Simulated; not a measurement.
# Tb2O4, PBE: a self-consistent calculation at fixed positions

Program: an electronic-structure code (development build), plane waves with its own PAW datasets. The cell is a known structure type with other elements put in, at an estimated volume. It was generated, and needn't be a real material.

## Input

Lengths are in Å, energies in eV and positions fractional. Keys for the starting density, mixing and convergence are left out.

```yaml
crystal:
  lattice:
    - [2.742621, 2.742621, 5.485242]
    - [-2.742621, 2.742621, 0.0]
    - [2.742621, 2.742621, 0.0]
  atoms:
    - { symbol: Tb, position: [0.0, 0.0, 0.0], spin: 6.0 }
    - { symbol: Tb, position: [0.5, 0.5, 0.0], spin: -6.0 }
    - { symbol: O, position: [0.25, 0.0, 0.25] }
    - { symbol: O, position: [0.75, 0.5, 0.25] }
    - { symbol: O, position: [0.25, 0.5, 0.75] }
    - { symbol: O, position: [0.75, 0.0, 0.75] }
kpoints:
  mp_grid: { grid: [4, 5, 6], shift: [0.5, 0.5, 0.0] }
magnetization:
  spin_polarized: true
scf:
  occupations: { method: fermi_dirac }
hamiltonian:
  pseudopotentials: { kind: paw }
  xc: pbe
basis:
  ecutwfc: 420
```

## Result

- Free energy: -22165.2687 eV per cell, -3694.2115 eV per atom (its zero depends on the PAW datasets)
- Energy extrapolated to zero smearing: -22165.2263 eV per cell
- Valence electrons: 62
- k-points at the start of the run: 36
- Spin: collinear
- Total spin moment of the cell: about 0.0 μB

Electrons near each atom are the smooth valence density's integral over a sphere (radii in Å: Tb 1.40, O 0.95). The spheres may overlap, only waves up to 11 Å⁻¹ are summed, and the values aren't ionic charges. The spin moments are the program's own, from other spheres that don't overlap.

| Atom | Electrons | Spin moment, μB |
|---|---|---|
| Tb 1 | 16.66 | 6.18 |
| Tb 2 | 16.66 | -6.18 |
| O 3 | 5.61 | 0.00 |
| O 4 | 5.61 | 0.00 |
| O 5 | 5.61 | 0.00 |
| O 6 | 5.61 | 0.00 |

Long-wave Fourier components of the smooth valence density, as its integral over the cell times exp(-iG·r), in electrons:

| h k l | d, Å | Re | Im |
|---|---|---|---|
| 2 0 1 | 3.167 | 23.8 | 0.00 |
| 0 0 1 | 3.167 | 23.8 | 0.00 |
| 1 1 0 | 3.167 | 23.8 | 0.00 |
| 1 -1 0 | 3.167 | 23.8 | 0.00 |
| 1 -1 1 | 2.743 | 4.23 | 0.00 |
| 1 1 1 | 2.743 | 4.23 | 0.00 |
| 2 0 0 | 2.743 | 4.23 | 0.00 |
| 1 1 -1 | 1.939 | 25.9 | 0.00 |
| 2 0 2 | 1.939 | 25.9 | 0.00 |
| 0 2 0 | 1.939 | 25.9 | 0.00 |
| 1 -1 -1 | 1.939 | 25.9 | 0.00 |
| 3 1 1 | 1.939 | 25.9 | 0.00 |
| 3 -1 1 | 1.939 | 25.9 | 0.00 |
| 0 2 -1 | 1.654 | 11.1 | 0.00 |

This state isn't known to be the ground state. An open f shell has many self-consistent states, and a run often ends in a higher one.
